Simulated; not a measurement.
# W2Al2B2, PBE: a self-consistent calculation at fixed positions

Program: an electronic-structure code (development build), plane waves with its own PAW datasets. The cell matches entry 4343329 of the Crystallography Open Database, at 1.016 times its volume per atom.

## Input

Lengths are in Å, energies in eV and positions fractional. Keys for the starting density, mixing and convergence are left out.

```yaml
crystal:
  lattice:
    - [3.219056, 0.0, 0.0]
    - [1.609528, -6.99086, 0.0]
    - [0.0, 0.0, -3.118913]
  atoms:
    - { symbol: W, position: [0.91002, 0.17996, 0.75] }
    - { symbol: W, position: [0.08998, 0.82004, 0.25] }
    - { symbol: Al, position: [0.30058, 0.39884, 0.25] }
    - { symbol: Al, position: [0.69942, 0.60116, 0.75] }
    - { symbol: B, position: [0.4645, 0.071, 0.25] }
    - { symbol: B, position: [0.5355, 0.929, 0.75] }
kpoints:
  mp_grid: { grid: [6, 3, 6], shift: [0.0, 0.5, 0.5] }
magnetization:
  spin_polarized: false
scf:
  occupations: { method: fermi_dirac }
  lower_state_search: "off"
hamiltonian:
  pseudopotentials: { kind: paw }
  xc: pbe
basis:
  ecutwfc: 420
```

## Result

- Free energy: -22158.2937 eV per cell, -3693.0490 eV per atom (its zero depends on the PAW datasets)
- Energy extrapolated to zero smearing: -22158.2719 eV per cell
- Valence electrons: 40
- k-points at the start of the run: 30
- Spin: not polarised

Electrons near each atom are the smooth valence density's integral over a sphere (radii in Å: W 1.40, Al 1.40, B 1.15). The spheres may overlap, only waves up to 11 Å⁻¹ are summed, and the values aren't ionic charges.

| Atom | Electrons |
|---|---|
| W 1 | 12.74 |
| W 2 | 12.74 |
| Al 3 | 2.59 |
| Al 4 | 2.59 |
| B 5 | 3.30 |
| B 6 | 3.30 |

Long-wave Fourier components of the smooth valence density, as its integral over the cell times exp(-iG·r), in electrons:

| h k l | d, Å | Re | Im |
|---|---|---|---|
| 0 1 0 | 6.991 | 11.5 | 0.00 |
| 0 2 0 | 3.495 | -8.35 | 0.00 |
| 1 0 0 | 3.137 | 9.80 | 0.00 |
| 1 1 0 | 3.137 | 9.80 | 0.00 |
| 0 1 1 | 2.848 | 10.9 | 0.00 |
| 0 1 -1 | 2.848 | -10.9 | 0.00 |
| 1 2 0 | 2.649 | -2.92 | 0.00 |
| 1 -1 0 | 2.649 | -2.92 | 0.00 |
| 0 3 0 | 2.330 | -9.44 | 0.00 |
| 0 2 1 | 2.327 | 6.62 | 0.00 |
| 0 2 -1 | 2.327 | -6.62 | 0.00 |
| 1 0 1 | 2.212 | -5.32 | 0.00 |
| 1 0 -1 | 2.212 | 5.32 | 0.00 |
| 1 1 1 | 2.212 | 5.32 | 0.00 |

This state isn't known to be the ground state.
